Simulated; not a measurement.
# Pd4As2S4, a composed functional: a self-consistent calculation at fixed positions

Program: an electronic-structure code (development build), plane waves with its own PAW datasets. The cell is a known structure type with other elements put in, at an estimated volume. It was generated, and needn't be a real material.

## Input

Lengths are in Å, energies in eV and positions fractional. Keys for the starting density, mixing and convergence are left out.

```yaml
crystal:
  lattice:
    - [0.0, 3.67813846, 0.0]
    - [4.99368387, -1.83906923, 0.0]
    - [-0.04381385, 1.83906923, -10.49522698]
  atoms:
    - { symbol: Pd, position: [0.9548, 0.7341, 0.8245] }
    - { symbol: Pd, position: [0.0452, 0.2659, 0.1755] }
    - { symbol: Pd, position: [0.8119, 0.2259, 0.6021] }
    - { symbol: Pd, position: [0.1881, 0.7741, 0.3979] }
    - { symbol: As, position: [0.3942, 0.7728, 0.9844] }
    - { symbol: As, position: [0.6058, 0.2272, 0.0156] }
    - { symbol: S, position: [0.2114, 0.1852, 0.7624] }
    - { symbol: S, position: [0.7886, 0.8148, 0.2376] }
    - { symbol: S, position: [0.5937, 0.779, 0.5916] }
    - { symbol: S, position: [0.4063, 0.221, 0.4084] }
kpoints:
  mp_grid: { grid: [5, 4, 2], shift: [0.0, 0.5, 0.5] }
magnetization:
  spin_polarized: false
scf:
  occupations: { method: fermi_dirac }
  lower_state_search: "off"
hamiltonian:
  pseudopotentials: { kind: paw }
  xc: { exchange: r2scan, correlation: pbe }
basis:
  ecutwfc: 500
```

## Result

- Free energy: -41291.7134 eV per cell, -4129.1713 eV per atom (its zero depends on the PAW datasets)
- Energy extrapolated to zero smearing: -41291.6113 eV per cell
- Valence electrons: 126
- k-points at the start of the run: 20
- Spin: not polarised

Electrons near each atom are the smooth valence density's integral over a sphere (radii in Å: Pd 1.40, As 1.40, S 1.32). The spheres may overlap, only waves up to 11 Å⁻¹ are summed, and the values aren't ionic charges.

| Atom | Electrons |
|---|---|
| Pd 1 | 17.22 |
| Pd 2 | 17.22 |
| Pd 3 | 17.21 |
| Pd 4 | 17.21 |
| As 5 | 14.10 |
| As 6 | 14.10 |
| S 7 | 5.26 |
| S 8 | 5.26 |
| S 9 | 5.25 |
| S 10 | 5.25 |

Long-wave Fourier components of the smooth valence density, as its integral over the cell times exp(-iG·r), in electrons:

| h k l | d, Å | Re | Im |
|---|---|---|---|
| 0 0 1 | 10.495 | 8.04 | 0.00 |
| 0 0 2 | 5.248 | 10.4 | 0.00 |
| 0 1 0 | 4.994 | 10.4 | 0.00 |
| 0 1 -1 | 4.517 | 5.49 | 0.00 |
| 0 1 1 | 4.502 | -10.4 | 0.00 |
| 0 1 -2 | 3.625 | 47.0 | 0.00 |
| 0 1 2 | 3.610 | -39.7 | 0.00 |
| 0 0 3 | 3.498 | 3.87 | 0.00 |
| 1 0 0 | 3.407 | 13.3 | 0.00 |
| 1 -1 1 | 3.407 | 13.3 | 0.00 |
| 1 0 1 | 3.405 | -23.9 | 0.00 |
| 1 -1 0 | 3.405 | -23.9 | 0.00 |
| 1 0 -1 | 3.097 | 5.26 | 0.00 |
| 1 -1 2 | 3.097 | 5.27 | 0.00 |

This state isn't known to be the ground state.
